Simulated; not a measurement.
# As4Ni2Gd2, a composed functional: a self-consistent calculation at fixed positions

Program: an electronic-structure code (development build), plane waves with its own PAW datasets. The cell is a known structure type with other elements put in, then strained and with its atoms displaced. It was generated, and needn't be a real material.

## Input

Lengths are in Å, energies in eV and positions fractional. Keys for the starting density, mixing and convergence are left out.

```yaml
crystal:
  lattice:
    - [3.838666, 0.019983, -0.017039]
    - [0.019983, 3.851461, 0.028681]
    - [-0.043236, 0.072775, 9.825661]
  atoms:
    - { symbol: As, position: [0.241275, 0.255641, 0.659232] }
    - { symbol: As, position: [0.749965, 0.749754, 0.33819] }
    - { symbol: Ni, position: [0.759602, 0.236836, 0.498369] }
    - { symbol: Ni, position: [0.247361, 0.750048, 0.505199] }
    - { symbol: Gd, position: [0.256428, 0.250821, 0.242887] }
    - { symbol: Gd, position: [0.746249, 0.746667, 0.759167] }
    - { symbol: As, position: [0.756188, 0.254171, 0.99458] }
    - { symbol: As, position: [0.245489, 0.768516, 0.998667] }
kpoints:
  mp_grid: { grid: [5, 5, 2], shift: [0.5, 0.5, 0.5] }
magnetization:
  spin_polarized: false
scf:
  occupations: { method: fermi_dirac, width: 0.1453 }
  lower_state_search: standard
hamiltonian:
  pseudopotentials: { kind: paw }
  xc: { exchange: r2scan, correlation: pbe }
basis:
  ecutwfc: 500
```

## Result

- Free energy: -49826.9503 eV per cell, -6228.3688 eV per atom (its zero depends on the PAW datasets)
- Energy extrapolated to zero smearing: -49826.5900 eV per cell
- Valence electrons: 132
- k-points at the start of the run: 25
- Spin: not polarised

Electrons near each atom are the smooth valence density's integral over a sphere (radii in Å: As 1.40, Ni 1.38, Gd 1.40). The spheres may overlap, only waves up to 11 Å⁻¹ are summed, and the values aren't ionic charges.

| Atom | Electrons |
|---|---|
| As 1 | 14.41 |
| As 2 | 14.39 |
| Ni 3 | 17.72 |
| Ni 4 | 17.72 |
| Gd 5 | 15.91 |
| Gd 6 | 15.93 |
| As 7 | 14.11 |
| As 8 | 14.10 |

Long-wave Fourier components of the smooth valence density, as its integral over the cell times exp(-iG·r), in electrons:

| h k l | d, Å | Re | Im |
|---|---|---|---|
| 0 0 1 | 9.825 | -19.8 | 0.87 |
| 0 0 2 | 4.912 | 18.0 | 0.55 |
| 0 1 0 | 3.851 | 1.53 | -0.01 |
| 1 0 0 | 3.838 | 1.75 | 0.01 |
| 0 1 1 | 3.604 | -5.44 | -0.33 |
| 1 0 -1 | 3.586 | 3.96 | -0.43 |
| 0 1 -1 | 3.567 | 5.34 | 0.72 |
| 1 0 1 | 3.564 | -5.43 | 1.05 |
| 0 0 3 | 3.275 | 10.5 | 2.89 |
| 0 1 2 | 3.053 | -16.3 | 0.02 |
| 1 0 -2 | 3.038 | 24.4 | 0.17 |
| 1 0 2 | 3.011 | -19.8 | -0.77 |
| 0 1 -2 | 3.009 | 21.1 | -0.60 |
| 1 1 0 | 2.733 | 6.73 | -1.14 |

This state isn't known to be the ground state.
